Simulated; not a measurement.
# Li2Y2F8, a composed functional: a self-consistent calculation at fixed positions

Program: an electronic-structure code (development build), plane waves with its own PAW datasets. The cell is disordered. It was generated, and needn't be a real material.

## Input

Lengths are in Å, energies in eV and positions fractional. Keys for the starting density, mixing and convergence are left out.

```yaml
crystal:
  lattice:
    - [4.978998, -0.009451, 1.097159]
    - [0.80372, 5.489144, -0.206439]
    - [0.861039, -0.092832, 5.103248]
  atoms:
    - { symbol: Li, position: [0.656264, 0.67215, 0.220528] }
    - { symbol: Li, position: [0.321558, 0.362214, 0.312759] }
    - { symbol: "Y", position: [0.83785, 0.256613, 0.796525] }
    - { symbol: "Y", position: [0.31841, 0.920106, 0.952457] }
    - { symbol: F, position: [0.854257, 0.733465, 0.748564] }
    - { symbol: F, position: [0.071123, 0.579133, 0.155909] }
    - { symbol: F, position: [0.484604, 0.025464, 0.386841] }
    - { symbol: F, position: [0.913273, 0.344253, 0.238768] }
    - { symbol: F, position: [0.490153, 0.516695, 0.589607] }
    - { symbol: F, position: [0.856984, 0.57693, 0.482898] }
    - { symbol: F, position: [0.249037, 0.849052, 0.511396] }
    - { symbol: F, position: [0.357826, 0.471531, 0.910896] }
kpoints:
  mp_grid: { grid: [4, 4, 4], shift: [0.0, 0.0, 0.0] }
magnetization:
  spin_polarized: false
scf:
  occupations: { method: fermi_dirac }
  lower_state_search: "off"
hamiltonian:
  pseudopotentials: { kind: paw }
  xc: { exchange: slater, correlation: none }
basis:
  ecutwfc: 420
```

## Result

- Free energy: -13882.8087 eV per cell, -1156.9007 eV per atom (its zero depends on the PAW datasets)
- Energy extrapolated to zero smearing: -13882.6848 eV per cell
- Valence electrons: 84
- k-points at the start of the run: 36
- Spin: not polarised

Electrons near each atom are the smooth valence density's integral over a sphere (radii in Å: Li 1.40, Y 1.40, F 0.96). The spheres may overlap, only waves up to 11 Å⁻¹ are summed, and the values aren't ionic charges.

| Atom | Electrons |
|---|---|
| Li 1 | 3.44 |
| Li 2 | 3.16 |
| Y 3 | 8.79 |
| Y 4 | 8.75 |
| F 5 | 6.66 |
| F 6 | 6.89 |
| F 7 | 6.69 |
| F 8 | 6.77 |
| F 9 | 6.78 |
| F 10 | 6.85 |
| F 11 | 6.72 |
| F 12 | 6.81 |

Long-wave Fourier components of the smooth valence density, as the integral over the cell of the density times exp(-iG·r), in electrons:

| h k l | d, Å | Re | Im |
|---|---|---|---|
| 0 1 0 | 5.483 | -14.1 | 6.97 |
| 0 0 1 | 4.781 | -4.52 | 2.36 |
| 1 0 0 | 4.671 | 0.78 | -2.26 |
| 1 0 1 | 4.250 | 0.27 | -9.45 |
| 1 1 0 | 3.861 | -2.33 | -8.49 |
| 0 1 -1 | 3.769 | 3.48 | -6.42 |
| 1 1 1 | 3.467 | 0.10 | 18.2 |
| 0 1 1 | 3.458 | -3.61 | -3.87 |
| 1 -1 0 | 3.312 | -13.9 | -7.48 |
| 1 -1 1 | 3.260 | 0.26 | 22.4 |
| 1 0 -1 | 2.842 | 7.38 | -1.73 |
| 0 2 0 | 2.741 | 8.07 | 3.72 |
| 1 1 -1 | 2.688 | 4.24 | -7.07 |
| 1 0 2 | 2.562 | -9.80 | -22.4 |

This state isn't known to be the ground state.
